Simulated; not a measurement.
# Sn2Y2Ni2, PBE: a self-consistent calculation at fixed positions

Program: an electronic-structure code (development build), plane waves with its own PAW datasets. The cell is a known structure type with other elements put in, then strained and with its atoms displaced. It was generated, and needn't be a real material.

## Input

Lengths are in Å, energies in eV and positions fractional. Keys for the starting density, mixing and convergence are left out.

```yaml
crystal:
  lattice:
    - [2.170576, 3.71764, 0.009619]
    - [-2.164464, 3.714111, -0.004774]
    - [0.022891, 0.004449, 7.085263]
  atoms:
    - { symbol: Sn, position: [0.675369, 0.678779, 0.467818] }
    - { symbol: Sn, position: [0.344935, 0.32414, 0.979319] }
    - { symbol: "Y", position: [0.001923, 0.002054, 0.252509] }
    - { symbol: "Y", position: [0.002081, 0.992081, 0.751848] }
    - { symbol: Ni, position: [0.690847, 0.658261, 0.066882] }
    - { symbol: Ni, position: [0.334249, 0.324832, 0.573152] }
kpoints:
  mp_grid: { grid: [5, 5, 3], shift: [0.5, 0.5, 0.0] }
magnetization:
  spin_polarized: false
scf:
  occupations: { method: fermi_dirac }
  lower_state_search: "off"
hamiltonian:
  pseudopotentials: { kind: paw }
  xc: pbe
basis:
  ecutwfc: 420
```

## Result

- Free energy: -31428.5424 eV per cell, -5238.0904 eV per atom (its zero depends on the PAW datasets)
- Energy extrapolated to zero smearing: -31428.4658 eV per cell
- Valence electrons: 86
- k-points at the start of the run: 38
- Spin: not polarised

Electrons near each atom are the smooth valence density's integral over a sphere (radii in Å: Sn 1.40, Y 1.40, Ni 1.38). The spheres may overlap, only waves up to 11 Å⁻¹ are summed, and the values aren't ionic charges.

| Atom | Electrons |
|---|---|
| Sn 1 | 12.60 |
| Sn 2 | 12.61 |
| Y 3 | 9.05 |
| Y 4 | 9.02 |
| Ni 5 | 17.80 |
| Ni 6 | 17.76 |

Long-wave Fourier components of the smooth valence density, as its integral over the cell times exp(-iG·r), in electrons:

| h k l | d, Å | Re | Im |
|---|---|---|---|
| 0 0 1 | 7.085 | 0.40 | -0.28 |
| 1 0 0 | 3.747 | -9.62 | 1.50 |
| 0 1 0 | 3.742 | -10.3 | -0.48 |
| 1 1 0 | 3.716 | -14.3 | 1.29 |
| 0 0 2 | 3.543 | 23.7 | -16.2 |
| 1 0 1 | 3.321 | 14.2 | 7.22 |
| 0 1 -1 | 3.316 | -14.4 | 6.08 |
| 1 0 -1 | 3.304 | -12.8 | 9.10 |
| 0 1 1 | 3.302 | 11.3 | 7.20 |
| 1 1 1 | 3.292 | -12.5 | -6.27 |
| 1 1 -1 | 3.289 | 13.1 | -7.26 |
| 1 0 2 | 2.582 | -23.2 | 7.86 |
| 0 1 -2 | 2.579 | -20.6 | -7.98 |
| 1 0 -2 | 2.566 | -21.3 | -4.86 |

This state isn't known to be the ground state.
